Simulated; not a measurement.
# Rh2Zn5, PBE: a self-consistent calculation at fixed positions

Program: an electronic-structure code (development build), plane waves with its own PAW datasets. The cell is a crystal's, with a point defect. It was generated, and needn't be a real material.

## Input

Lengths are in Å, energies in eV and positions fractional. Keys for the starting density, mixing and convergence are left out.

```yaml
crystal:
  lattice:
    - [3.059139, 0.011686, -0.008936]
    - [1.512892, -4.365473, 0.026139]
    - [0.023534, 0.056482, -8.117445]
  atoms:
    - { symbol: Rh, position: [0.141412, 0.626708, 0.62274] }
    - { symbol: Rh, position: [0.799449, 0.466161, 0.123778] }
    - { symbol: Zn, position: [0.479288, 0.737626, 0.37934] }
    - { symbol: Zn, position: [0.339078, 0.328004, 0.923992] }
    - { symbol: Zn, position: [0.998127, 0.937008, 0.167974] }
    - { symbol: Zn, position: [0.579511, 0.735458, 0.81329] }
    - { symbol: Zn, position: [0.364025, 0.283908, 0.331449] }
kpoints:
  mp_grid: { grid: [6, 4, 3], shift: [0.5, 0.5, 0.0] }
magnetization:
  spin_polarized: false
scf:
  occupations: { method: fermi_dirac }
  lower_state_search: "off"
hamiltonian:
  pseudopotentials: { kind: paw }
  xc: pbe
basis:
  ecutwfc: 420
```

## Result

- Free energy: -29397.8778 eV per cell, -4199.6968 eV per atom (its zero depends on the PAW datasets)
- Energy extrapolated to zero smearing: -29397.8268 eV per cell
- Valence electrons: 94
- k-points at the start of the run: 36
- Spin: not polarised

Electrons near each atom are the smooth valence density's integral over a sphere (radii in Å: Rh 1.40, Zn 1.40). The spheres may overlap, only waves up to 11 Å⁻¹ are summed, and the values aren't ionic charges.

| Atom | Electrons |
|---|---|
| Rh 1 | 16.41 |
| Rh 2 | 16.80 |
| Zn 3 | 11.82 |
| Zn 4 | 11.66 |
| Zn 5 | 11.75 |
| Zn 6 | 11.83 |
| Zn 7 | 11.72 |

Long-wave Fourier components of the smooth valence density, as its integral over the cell times exp(-iG·r), in electrons:

| h k l | d, Å | Re | Im |
|---|---|---|---|
| 0 0 1 | 8.117 | 6.13 | -11.9 |
| 0 1 0 | 4.371 | -22.0 | 11.9 |
| 0 0 2 | 4.058 | -10.1 | -1.94 |
| 0 1 -1 | 3.871 | 10.5 | -7.10 |
| 0 1 1 | 3.826 | -12.5 | -18.4 |
| 0 1 -2 | 2.995 | -12.0 | -12.2 |
| 0 1 2 | 2.954 | 1.56 | -1.75 |
| 1 0 0 | 2.894 | -7.17 | -8.37 |
| 1 1 0 | 2.881 | -2.74 | 1.30 |
| 1 0 1 | 2.735 | 9.13 | 8.33 |
| 1 0 -1 | 2.717 | -2.12 | 14.4 |
| 1 1 1 | 2.715 | -8.68 | -13.1 |
| 1 1 -1 | 2.714 | 5.64 | 0.01 |
| 0 0 3 | 2.706 | -1.20 | -0.42 |

This state isn't known to be the ground state.
